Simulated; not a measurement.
# EuAg4Sb2, a composed functional +U: a self-consistent calculation at fixed positions

Program: an electronic-structure code (development build), plane waves with its own PAW datasets. The cell matches entry 1562971 of the Crystallography Open Database, at 1.002 times its volume per atom.

## Input

Lengths are in Å, energies in eV and positions fractional. Keys for the starting density, mixing and convergence are left out.

```yaml
crystal:
  lattice:
    - [2.36348538, 1.36455645, 8.23501967]
    - [-2.36348538, 1.36455645, 8.23501967]
    - [0.0, -2.7291129, 8.23501967]
  atoms:
    - { symbol: Eu, position: [0.0, 0.0, 0.0] }
    - { symbol: Ag, position: [0.14196, 0.14196, 0.14196] }
    - { symbol: Ag, position: [0.85804, 0.85804, 0.85804] }
    - { symbol: Ag, position: [0.43411, 0.43411, 0.43411] }
    - { symbol: Ag, position: [0.56589, 0.56589, 0.56589] }
    - { symbol: Sb, position: [0.25634, 0.25634, 0.25634] }
    - { symbol: Sb, position: [0.74366, 0.74366, 0.74366] }
kpoints:
  mp_grid: { grid: [5, 5, 5], shift: [0.5, 0.5, 0.5] }
magnetization:
  spin_polarized: false
scf:
  occupations: { method: fermi_dirac }
hamiltonian:
  pseudopotentials: { kind: paw }
  xc: { exchange: slater, correlation: lda }
  hubbard:
    projectors: all-electron-ortho-atomic
    sites: [{ species: Eu, l: f, u_eff: 2.08 }]
basis:
  ecutwfc: 420
```

## Result

- Free energy: -51063.7510 eV per cell, -7294.8216 eV per atom (its zero depends on the PAW datasets)
- Energy extrapolated to zero smearing: -51063.6734 eV per cell
- Valence electrons: 123
- k-points at the start of the run: 63 (the crystal's symmetry wasn't imposed)
- Spin: not polarised

Electrons near each atom are the smooth valence density's integral over a sphere (radii in Å: Eu 1.40, Ag 1.40, Sb 1.40). The spheres may overlap, only waves up to 11 Å⁻¹ are summed, and the values aren't ionic charges.

| Atom | Electrons |
|---|---|
| Eu 1 | 14.70 |
| Ag 2 | 18.04 |
| Ag 3 | 18.04 |
| Ag 4 | 18.10 |
| Ag 5 | 18.10 |
| Sb 6 | 13.20 |
| Sb 7 | 13.20 |

Eigenvalues of the Hubbard occupation matrices (for one spin):

- Eu 1 4f: 0.01 0.01 0.01 0.33 0.99 0.99 0.99

Long-wave Fourier components of the smooth valence density, as its integral over the cell times exp(-iG·r), in electrons:

| h k l | d, Å | Re | Im |
|---|---|---|---|
| 1 1 1 | 8.235 | -24.8 | 0.00 |
| 2 2 2 | 4.117 | -15.2 | 0.00 |
| 1 0 0 | 4.039 | 2.42 | 0.00 |
| 0 1 0 | 4.039 | 2.42 | 0.00 |
| 0 0 1 | 4.039 | 2.42 | 0.00 |
| 1 0 1 | 3.886 | 4.03 | 0.00 |
| 0 1 1 | 3.886 | 4.03 | 0.00 |
| 1 1 0 | 3.886 | 4.03 | 0.00 |
| 2 1 1 | 3.412 | 2.67 | 0.00 |
| 1 2 1 | 3.412 | 2.67 | 0.00 |
| 1 1 2 | 3.412 | 2.67 | 0.00 |
| 2 1 2 | 3.152 | 12.3 | 0.00 |
| 1 2 2 | 3.152 | 12.3 | 0.00 |
| 2 2 1 | 3.152 | 12.3 | 0.00 |

This state isn't known to be the ground state.
